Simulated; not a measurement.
# Bi2I6, r2SCAN: a self-consistent calculation at fixed positions

Program: an electronic-structure code (development build), plane waves with its own PAW datasets. The cell matches entry 8104287 of the Crystallography Open Database, at 0.983 times its volume per atom.

## Input

Lengths are in Å, energies in eV and positions fractional. Keys for the starting density, mixing and convergence are left out.

```yaml
crystal:
  lattice:
    - [3.73629018, 2.15714584, 6.8661043]
    - [-3.73629018, 2.15714584, 6.8661043]
    - [0.0, -4.31429168, 6.8661043]
  atoms:
    - { symbol: Bi, position: [0.1667, 0.1667, 0.1667] }
    - { symbol: Bi, position: [0.8333, 0.8333, 0.8333] }
    - { symbol: I, position: [0.422, 0.0785, 0.741] }
    - { symbol: I, position: [0.741, 0.422, 0.0785] }
    - { symbol: I, position: [0.0785, 0.741, 0.422] }
    - { symbol: I, position: [0.578, 0.9215, 0.259] }
    - { symbol: I, position: [0.259, 0.578, 0.9215] }
    - { symbol: I, position: [0.9215, 0.259, 0.578] }
kpoints:
  mp_grid: { grid: [3, 3, 3], shift: [0.0, 0.0, 0.0] }
magnetization:
  spin_polarized: false
scf:
  occupations: { method: cold, width: 0.1684 }
  lower_state_search: "off"
hamiltonian:
  pseudopotentials: { kind: paw }
  xc: r2scan
basis:
  ecutwfc: 500
```

## Result

- Free energy: -69994.3810 eV per cell, -8749.2976 eV per atom (its zero depends on the PAW datasets)
- Energy extrapolated to zero smearing: -69994.3810 eV per cell
- Valence electrons: 132
- k-points at the start of the run: 6
- Spin: not polarised

Electrons near each atom are the smooth valence density's integral over a sphere (radii in Å: Bi 1.40, I 1.40). The spheres may overlap, only waves up to 11 Å⁻¹ are summed, and the values aren't ionic charges.

| Atom | Electrons |
|---|---|
| Bi 1 | 12.60 |
| Bi 2 | 12.60 |
| I 3 | 15.08 |
| I 4 | 15.08 |
| I 5 | 15.08 |
| I 6 | 15.08 |
| I 7 | 15.08 |
| I 8 | 15.08 |

Long-wave Fourier components of the smooth valence density, as its integral over the cell times exp(-iG·r), in electrons:

| h k l | d, Å | Re | Im |
|---|---|---|---|
| 1 1 1 | 6.866 | -20.8 | 0.00 |
| 0 0 1 | 6.174 | 10.6 | 0.00 |
| 0 1 0 | 6.174 | 10.6 | 0.00 |
| 1 0 0 | 6.174 | 10.6 | 0.00 |
| 0 1 1 | 5.479 | -13.4 | 0.00 |
| 1 0 1 | 5.479 | -13.4 | 0.00 |
| 1 1 0 | 5.479 | -13.4 | 0.00 |
| 1 1 2 | 4.029 | -8.60 | 0.00 |
| 1 2 1 | 4.029 | -8.60 | 0.00 |
| 2 1 1 | 4.029 | -8.60 | 0.00 |
| 1 -1 0 | 3.736 | -16.6 | 0.00 |
| 0 1 -1 | 3.736 | -16.6 | 0.00 |
| 1 0 -1 | 3.736 | -16.6 | 0.00 |
| 1 2 2 | 3.475 | 10.1 | 0.00 |

This state isn't known to be the ground state.
